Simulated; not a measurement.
# LaCu2, r2SCAN0: a self-consistent calculation at fixed positions

Program: an electronic-structure code (development build), plane waves with its own PAW datasets. The cell matches entry 1524225 of the Crystallography Open Database, at 1.038 times its volume per atom.

## Input

Lengths are in Å, energies in eV and positions fractional. Keys for the starting density, mixing and convergence are left out.

```yaml
crystal:
  lattice:
    - [2.19979, 3.810147, 0.0]
    - [-2.19979, 3.810147, 0.0]
    - [0.0, 0.0, 3.866972]
  atoms:
    - { symbol: La, position: [0.0, 0.0, 0.0] }
    - { symbol: Cu, position: [0.3333, 0.3334, 0.5], spin: 1.0 }
    - { symbol: Cu, position: [0.6666, 0.6667, 0.5], spin: -1.0 }
kpoints:
  mp_grid: { grid: [3, 3, 3], shift: [0, 0, 0] }
magnetization:
  spin_polarized: true
scf:
  occupations: { method: fermi_dirac }
hamiltonian:
  pseudopotentials: { kind: paw }
  xc: r2scan0
basis:
  ecutwfc: 500
```

## Result

The hybrid ran on the mesh above. Its free energy and density were then corrected to a 5×5×5 mesh, by adding the change that an r2SCAN run showed between the two meshes.

- Free energy: -19523.1400 eV per cell, -6507.7133 eV per atom (its zero depends on the PAW datasets)
- Valence electrons: 49
- k-points at the start of the run: 10
- Spin: collinear
- Total spin moment of the cell: about -0.9 μB

Electrons near each atom are the smooth valence density's integral over a sphere (radii in Å: La 1.40, Cu 1.40). The spheres may overlap, only waves up to 11 Å⁻¹ are summed, and the values aren't ionic charges. The spin moments are the program's own, from other spheres that don't overlap.

| Atom | Electrons | Spin moment, μB |
|---|---|---|
| La 1 | 8.20 | -0.22 |
| Cu 2 | 18.57 | -0.05 |
| Cu 3 | 18.57 | -0.05 |

Long-wave Fourier components of the smooth valence density, as its integral over the cell times exp(-iG·r), in electrons:

| h k l | d, Å | Re | Im |
|---|---|---|---|
| 0 0 1 | 3.867 | -26.6 | 0.00 |
| 0 1 0 | 3.810 | -10.5 | 0.01 |
| 1 0 0 | 3.810 | -10.5 | -0.01 |
| 1 1 0 | 3.810 | -10.5 | 0.00 |
| 0 1 1 | 2.714 | 17.2 | 0.00 |
| 0 1 -1 | 2.714 | 17.2 | 0.00 |
| 1 0 1 | 2.714 | 17.2 | 0.00 |
| 1 0 -1 | 2.714 | 17.2 | 0.00 |
| 1 1 1 | 2.714 | 17.2 | 0.00 |
| 1 1 -1 | 2.714 | 17.2 | 0.00 |
| 1 -1 0 | 2.200 | 26.4 | 0.02 |
| 1 2 0 | 2.200 | 26.4 | -0.01 |
| 2 1 0 | 2.200 | 26.4 | 0.01 |
| 0 0 2 | 1.933 | 23.5 | 0.00 |

A later search on this cell and these settings reached a state 1.3 meV per atom lower, so the state above isn't the ground state.
